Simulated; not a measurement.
# CaSnB2O6, r2SCAN: a self-consistent calculation at fixed positions

Program: an electronic-structure code (development build), plane waves with its own PAW datasets. The cell is disordered. It was generated, and needn't be a real material.

## Input

Lengths are in Å, energies in eV and positions fractional. Keys for the starting density, mixing and convergence are left out.

```yaml
crystal:
  lattice:
    - [4.725327, -0.546493, 0.641699]
    - [0.590865, 5.140459, 0.939272]
    - [-0.392258, 0.402188, 4.732498]
  atoms:
    - { symbol: Ca, position: [0.407261, 0.057686, 0.944137] }
    - { symbol: Sn, position: [0.827148, 0.800762, 0.5753] }
    - { symbol: B, position: [0.323118, 0.832342, 0.515148] }
    - { symbol: B, position: [0.512867, 0.56668, 0.322622] }
    - { symbol: O, position: [0.954649, 0.777354, 0.054441] }
    - { symbol: O, position: [0.922836, 0.448291, 0.020389] }
    - { symbol: O, position: [0.901272, 0.098065, 0.121369] }
    - { symbol: O, position: [0.642863, 0.213274, 0.356877] }
    - { symbol: O, position: [0.819046, 0.346219, 0.693009] }
    - { symbol: O, position: [0.478338, 0.553929, 0.916904] }
kpoints:
  mp_grid: { grid: [4, 4, 4], shift: [0.5, 0.0, 0.0] }
magnetization:
  spin_polarized: false
scf:
  occupations: { method: methfessel_paxton, width: 0.1463 }
  lower_state_search: "off"
hamiltonian:
  pseudopotentials: { kind: paw }
  xc: r2scan
basis:
  ecutwfc: 500
```

## Result

- Free energy: -11564.1583 eV per cell, -1156.4158 eV per atom (its zero depends on the PAW datasets)
- Energy extrapolated to zero smearing: -11564.1570 eV per cell
- Valence electrons: 66
- k-points at the start of the run: 32
- Spin: not polarised

Electrons near each atom are the smooth valence density's integral over a sphere (radii in Å: Ca 1.40, Sn 1.40, B 1.15, O 0.95). The spheres may overlap, only waves up to 11 Å⁻¹ are summed, and the values aren't ionic charges.

| Atom | Electrons |
|---|---|
| Ca 1 | 8.41 |
| Sn 2 | 12.15 |
| B 3 | 2.42 |
| B 4 | 2.23 |
| O 5 | 5.49 |
| O 6 | 5.37 |
| O 7 | 5.48 |
| O 8 | 5.46 |
| O 9 | 5.40 |
| O 10 | 5.48 |

Long-wave Fourier components of the smooth valence density, as the integral over the cell of the density times exp(-iG·r), in electrons:

| h k l | d, Å | Re | Im |
|---|---|---|---|
| 0 1 0 | 5.091 | 3.10 | 3.21 |
| 1 0 0 | 4.795 | 3.50 | 18.9 |
| 0 0 1 | 4.610 | 7.99 | 3.24 |
| 0 1 1 | 3.942 | -6.05 | -8.87 |
| 1 1 0 | 3.514 | 0.87 | 3.19 |
| 1 -1 0 | 3.468 | -0.71 | -7.24 |
| 1 0 1 | 3.388 | 0.38 | -9.47 |
| 1 0 -1 | 3.263 | 1.26 | -6.06 |
| 1 1 1 | 3.110 | 4.94 | -11.2 |
| 0 1 -1 | 3.058 | 1.90 | -0.58 |
| 1 -1 -1 | 2.984 | -5.50 | -2.70 |
| 1 -1 1 | 2.599 | -0.97 | 0.14 |
| 1 1 -1 | 2.559 | -4.64 | -0.20 |
| 0 2 0 | 2.545 | -3.11 | 0.60 |

This state isn't known to be the ground state.
